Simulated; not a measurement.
# Ca3In2Cl2O5, a composed functional: a self-consistent calculation at fixed positions

Program: an electronic-structure code (development build), plane waves with its own PAW datasets. The cell is a known structure type with other elements put in, at an estimated volume, with no exact symmetry. It was generated, and needn't be a real material.

## Input

Lengths are in Å, energies in eV and positions fractional. Keys for the starting density, mixing and convergence are left out.

```yaml
crystal:
  lattice:
    - [0.00173058, 4.06130027, 0.00148769]
    - [4.06454891, 0.00173058, 0.0007985]
    - [2.03079182, 2.02713735, -11.96683709]
  atoms:
    - { symbol: Ca, position: [0.480254, 0.519867, 0.008633] }
    - { symbol: Ca, position: [0.345703, 0.375581, 0.331458] }
    - { symbol: Ca, position: [0.690815, 0.650614, 0.651534] }
    - { symbol: In, position: [0.056341, 0.063081, 0.840006] }
    - { symbol: In, position: [0.908712, 0.938271, 0.150592] }
    - { symbol: Cl, position: [0.162555, 0.243008, 0.609632] }
    - { symbol: Cl, position: [0.810634, 0.819691, 0.396165] }
    - { symbol: O, position: [0.565541, 0.076926, 0.826388] }
    - { symbol: O, position: [0.039745, 0.566702, 0.79672] }
    - { symbol: O, position: [0.376753, 0.891956, 0.181682] }
    - { symbol: O, position: [0.946118, 0.379123, 0.196923] }
    - { symbol: O, position: [0.044674, 0.040977, 0.990656] }
kpoints:
  mp_grid: { grid: [5, 5, 2], shift: [0.0, 0.5, 0.0] }
magnetization:
  spin_polarized: false
scf:
  occupations: { method: fermi_dirac, width: 0.0292 }
  lower_state_search: "off"
hamiltonian:
  pseudopotentials: { kind: paw }
  xc:
    exchange: { pbe: { weight: 1.0, kappa: 0.926, mu: 0.2797 } }
    correlation: pbe
basis:
  ecutwfc: 420
```

## Result

- Free energy: -21858.4294 eV per cell, -1821.5358 eV per atom (its zero depends on the PAW datasets)
- Energy extrapolated to zero smearing: -21858.4294 eV per cell
- Valence electrons: 100
- k-points at the start of the run: 26
- Spin: not polarised

Electrons near each atom are the smooth valence density's integral over a sphere (radii in Å: Ca 1.40, In 1.40, Cl 1.28, O 0.95). The spheres may overlap, only waves up to 11 Å⁻¹ are summed, and the values aren't ionic charges.

| Atom | Electrons |
|---|---|
| Ca 1 | 8.26 |
| Ca 2 | 8.34 |
| Ca 3 | 8.39 |
| In 4 | 12.32 |
| In 5 | 12.14 |
| Cl 6 | 6.32 |
| Cl 7 | 6.28 |
| O 8 | 5.70 |
| O 9 | 5.69 |
| O 10 | 5.71 |
| O 11 | 5.70 |
| O 12 | 5.86 |

Long-wave Fourier components of the smooth valence density, as its integral over the cell times exp(-iG·r), in electrons:

| h k l | d, Å | Re | Im |
|---|---|---|---|
| 0 0 1 | 11.968 | 17.6 | -0.09 |
| 0 0 2 | 5.984 | -15.1 | -1.49 |
| 0 1 0 | 4.007 | 8.81 | -0.86 |
| 0 1 1 | 4.007 | 14.7 | -1.11 |
| 1 0 0 | 4.005 | 14.1 | -0.52 |
| 1 0 1 | 4.004 | 6.31 | 0.09 |
| 0 0 3 | 3.989 | -7.52 | 0.43 |
| 0 1 -1 | 3.622 | 9.23 | -1.45 |
| 0 1 2 | 3.621 | 6.43 | 3.61 |
| 1 0 -1 | 3.620 | 6.90 | -5.35 |
| 1 0 2 | 3.618 | 0.63 | -1.61 |
| 0 1 -2 | 3.099 | -8.82 | -1.42 |
| 1 0 -2 | 3.098 | -12.5 | 0.68 |
| 0 1 3 | 3.098 | -14.4 | -0.42 |

This state isn't known to be the ground state.
